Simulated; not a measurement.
# DyH2, PBE: a self-consistent calculation at fixed positions

Program: an electronic-structure code (development build), plane waves with its own PAW datasets. The cell is a known structure type with other elements put in, then strained and with its atoms displaced. It was generated, and needn't be a real material.

## Input

Lengths are in Å, energies in eV and positions fractional. Keys for the starting density, mixing and convergence are left out.

```yaml
crystal:
  lattice:
    - [0.053249, 2.420038, 2.571925]
    - [2.672389, -0.080208, 2.705382]
    - [2.600158, 2.481264, -0.007978]
  atoms:
    - { symbol: Dy, position: [0.951113, 0.924827, 0.065023] }
    - { symbol: H, position: [0.255006, 0.243197, 0.308341] }
    - { symbol: H, position: [0.703638, 0.846357, 0.70011] }
kpoints:
  mp_grid: { grid: [6, 6, 6], shift: [0.5, 0.0, 0.0] }
magnetization:
  spin_polarized: true
scf:
  occupations: { method: gaussian, width: 0.2474 }
hamiltonian:
  pseudopotentials: { kind: paw }
  xc: pbe
basis:
  ecutwfc: 420
```

## Result

- Free energy: -10638.3963 eV per cell, -3546.1321 eV per atom (its zero depends on the PAW datasets)
- Energy extrapolated to zero smearing: -10638.3131 eV per cell
- Valence electrons: 22
- k-points at the start of the run: 108
- Spin: collinear
- Total spin moment of the cell: about 4.8 μB

Electrons near each atom are the smooth valence density's integral over a sphere (radii in Å: Dy 1.40, H 0.66). The spheres may overlap, only waves up to 11 Å⁻¹ are summed, and the values aren't ionic charges. The spin moments are the program's own, from other spheres that don't overlap.

| Atom | Electrons | Spin moment, μB |
|---|---|---|
| Dy 1 | 17.95 | 4.50 |
| H 2 | 0.71 | 0.00 |
| H 3 | 0.73 | 0.00 |

Long-wave Fourier components of the smooth valence density, as the integral over the cell of the density times exp(-iG·r), in electrons:

| h k l | d, Å | Re | Im |
|---|---|---|---|
| 0 1 0 | 3.085 | 11.9 | 5.70 |
| 0 0 1 | 2.978 | 11.0 | -4.93 |
| 1 1 1 | 2.958 | 11.9 | 4.45 |
| 1 0 0 | 2.883 | 11.4 | 3.66 |
| 1 1 0 | 2.637 | 6.75 | 8.28 |
| 0 1 1 | 2.607 | 9.95 | 1.15 |
| 1 0 1 | 2.488 | 9.62 | -1.23 |
| 1 2 1 | 1.900 | 6.21 | 5.65 |
| 0 1 -1 | 1.861 | 5.70 | 5.87 |
| 1 0 -1 | 1.812 | 6.52 | 5.07 |
| 1 -1 0 | 1.805 | 8.10 | -0.95 |
| 1 1 2 | 1.795 | 8.16 | -0.42 |
| 2 1 1 | 1.762 | 6.41 | 4.50 |
| 1 2 0 | 1.628 | 1.73 | 6.15 |

This state isn't known to be the ground state. An open f shell has many self-consistent states, and a run often ends in a higher one.
